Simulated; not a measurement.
# Rb2KF6V, r2SCAN +U: a self-consistent calculation at fixed positions

Program: an electronic-structure code (development build), plane waves with its own PAW datasets. The cell is a slab in vacuum. It was generated, and needn't be a real material.

## Input

Lengths are in Å, energies in eV and positions fractional. Keys for the starting density, mixing and convergence are left out.

```yaml
crystal:
  lattice:
    - [6.456012, 0.0, 0.0]
    - [-3.124306, -5.524979, 0.0]
    - [0.0, 0.0, 21.04085106]
  atoms:
    - { symbol: Rb, position: [0.559444, 0.451177, 0.52998547] }
    - { symbol: Rb, position: [0.2075, 0.792433, 0.40397606] }
    - { symbol: K, position: [0.199438, 0.760132, 0.59602395] }
    - { symbol: F, position: [0.01778, 0.385621, 0.52251831] }
    - { symbol: F, position: [0.165631, 0.274144, 0.41258183] }
    - { symbol: F, position: [0.723318, 0.820236, 0.41177925] }
    - { symbol: F, position: [0.587848, 0.952003, 0.52253281] }
    - { symbol: F, position: [0.019784, 0.949104, 0.52210124] }
    - { symbol: F, position: [0.729592, 0.25621, 0.41247352] }
    - { symbol: V, position: [0.876576, 0.123496, 0.46748653] }
kpoints:
  mp_grid: { grid: [3, 3, 1], shift: [0.5, 0.5, 0.0] }
magnetization:
  spin_polarized: true
scf:
  occupations: { method: fermi_dirac }
hamiltonian:
  pseudopotentials: { kind: paw }
  xc: r2scan
  hubbard:
    projectors: all-electron-ortho-atomic
    sites: [{ species: V, l: d, u_eff: 5.16 }]
efield:
  axis: 3
  dipole_correction: true
basis:
  ecutwfc: 500
```

## Result

- Free energy: -15882.9454 eV per cell, -1588.2945 eV per atom (its zero depends on the PAW datasets)
- Energy extrapolated to zero smearing: -15882.9283 eV per cell
- Valence electrons: 82
- k-points at the start of the run: 5
- Spin: collinear
- Total spin moment of the cell: about 1.9 μB

Electrons near each atom are the smooth valence density's integral over a sphere (radii in Å: Rb 1.40, K 1.40, F 0.96, V 1.40). The spheres may overlap, only waves up to 11 Å⁻¹ are summed, and the values aren't ionic charges. The spin moments are the program's own, from other spheres that don't overlap.

| Atom | Electrons | Spin moment, μB |
|---|---|---|
| Rb 1 | 7.43 | 0.00 |
| Rb 2 | 7.43 | 0.00 |
| K 3 | 7.83 | 0.00 |
| F 4 | 6.78 | 0.01 |
| F 5 | 6.71 | -0.01 |
| F 6 | 6.70 | -0.02 |
| F 7 | 6.74 | 0.00 |
| F 8 | 6.72 | 0.00 |
| F 9 | 6.73 | 0.00 |
| V 10 | 12.55 | 1.50 |

Eigenvalues of the Hubbard occupation matrices (spin up; spin down):

- V 10 3d: 0.09 0.18 0.19 0.98 0.99; 0.06 0.06 0.07 0.15 0.17

Long-wave Fourier components of the smooth valence density, as its integral over the cell times exp(-iG·r), in electrons:

| h k l | d, Å | Re | Im |
|---|---|---|---|
| 0 0 1 | 21.041 | -74.4 | -9.28 |
| 0 0 2 | 10.520 | 54.5 | 14.9 |
| 0 0 3 | 7.014 | -29.4 | -14.5 |
| 1 0 0 | 5.620 | 14.5 | 6.17 |
| 1 -1 0 | 5.529 | -5.66 | 14.5 |
| 0 1 0 | 5.525 | 12.8 | -3.51 |
| 1 0 1 | 5.429 | -8.44 | -9.20 |
| 1 0 -1 | 5.429 | -18.3 | -5.05 |
| 1 -1 1 | 5.347 | 9.27 | -16.5 |
| 1 -1 -1 | 5.347 | -0.98 | -12.1 |
| 0 1 1 | 5.344 | -17.3 | 1.48 |
| 0 1 -1 | 5.344 | -6.80 | 7.78 |
| 0 0 4 | 5.260 | 6.88 | 8.14 |
| 1 0 2 | 4.957 | 2.05 | 13.1 |

This state isn't known to be the ground state.
